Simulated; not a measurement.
# Br6Y2, PBE with spin-orbit coupling: a self-consistent calculation at fixed positions

Program: an electronic-structure code (development build), plane waves with its own PAW datasets. The cell is a known structure type with other elements put in, at an estimated volume. It was generated, and needn't be a real material.

## Input

Lengths are in Å, energies in eV and positions fractional. Keys for the starting density, mixing and convergence are left out.

```yaml
crystal:
  lattice:
    - [3.621413, 6.248508, 0.0]
    - [3.621413, -6.248508, 0.0]
    - [2.415556, 0.0, -6.292739]
  atoms:
    - { symbol: Br, position: [0.211, 0.211, 0.753] }
    - { symbol: Br, position: [0.789, 0.789, 0.247] }
    - { symbol: "Y", position: [0.166, 0.834, 0.0] }
    - { symbol: "Y", position: [0.834, 0.166, 0.0] }
    - { symbol: Br, position: [0.408, 0.05, 0.24] }
    - { symbol: Br, position: [0.95, 0.592, 0.76] }
    - { symbol: Br, position: [0.592, 0.95, 0.76] }
    - { symbol: Br, position: [0.05, 0.408, 0.24] }
kpoints:
  mp_grid: { grid: [3, 3, 3], shift: [0.5, 0.5, 0.5] }
magnetization:
  noncollinear: true
  spin_orbit: true
scf:
  occupations: { method: methfessel_paxton, width: 0.0449 }
hamiltonian:
  pseudopotentials: { kind: paw_fr }
  xc: pbe
basis:
  ecutwfc: 420
```

## Result

- Free energy: -24415.1876 eV per cell, -3051.8985 eV per atom (its zero depends on the PAW datasets)
- Energy extrapolated to zero smearing: -24415.1876 eV per cell
- Valence electrons: 64
- k-points at the start of the run: 10
- Spin: spinor wavefunctions, with every site's spin moment under 0.01 μB

Electrons near each atom are the smooth valence density's integral over a sphere (radii in Å: Br 1.40, Y 1.40). The spheres may overlap, only waves up to 11 Å⁻¹ are summed, and the values aren't ionic charges.

| Atom | Electrons |
|---|---|
| Br 1 | 6.14 |
| Br 2 | 6.14 |
| Y 3 | 8.85 |
| Y 4 | 8.85 |
| Br 5 | 6.14 |
| Br 6 | 6.14 |
| Br 7 | 6.14 |
| Br 8 | 6.14 |

Long-wave Fourier components of the smooth valence density, as the integral over the cell of the density times exp(-iG·r), in electrons:

| h k l | d, Å | Re | Im |
|---|---|---|---|
| 0 0 1 | 6.293 | 19.2 | 0.00 |
| 1 -1 0 | 6.248 | -11.5 | 0.00 |
| 0 1 0 | 5.947 | 12.6 | 0.00 |
| 1 0 0 | 5.947 | 12.6 | 0.00 |
| 0 1 1 | 5.221 | 9.41 | 0.00 |
| 1 0 1 | 5.221 | 9.41 | 0.00 |
| 1 -1 1 | 4.434 | -7.73 | 0.00 |
| 1 -1 -1 | 4.434 | -7.73 | 0.00 |
| 0 1 -1 | 3.770 | 5.72 | 0.00 |
| 1 0 -1 | 3.770 | 5.72 | 0.00 |
| 1 1 1 | 3.557 | 10.8 | 0.00 |
| 1 -2 0 | 3.547 | -12.3 | 0.00 |
| 2 -1 0 | 3.547 | -12.3 | 0.00 |
| 1 1 0 | 3.381 | -7.84 | 0.00 |

This state isn't known to be the ground state.
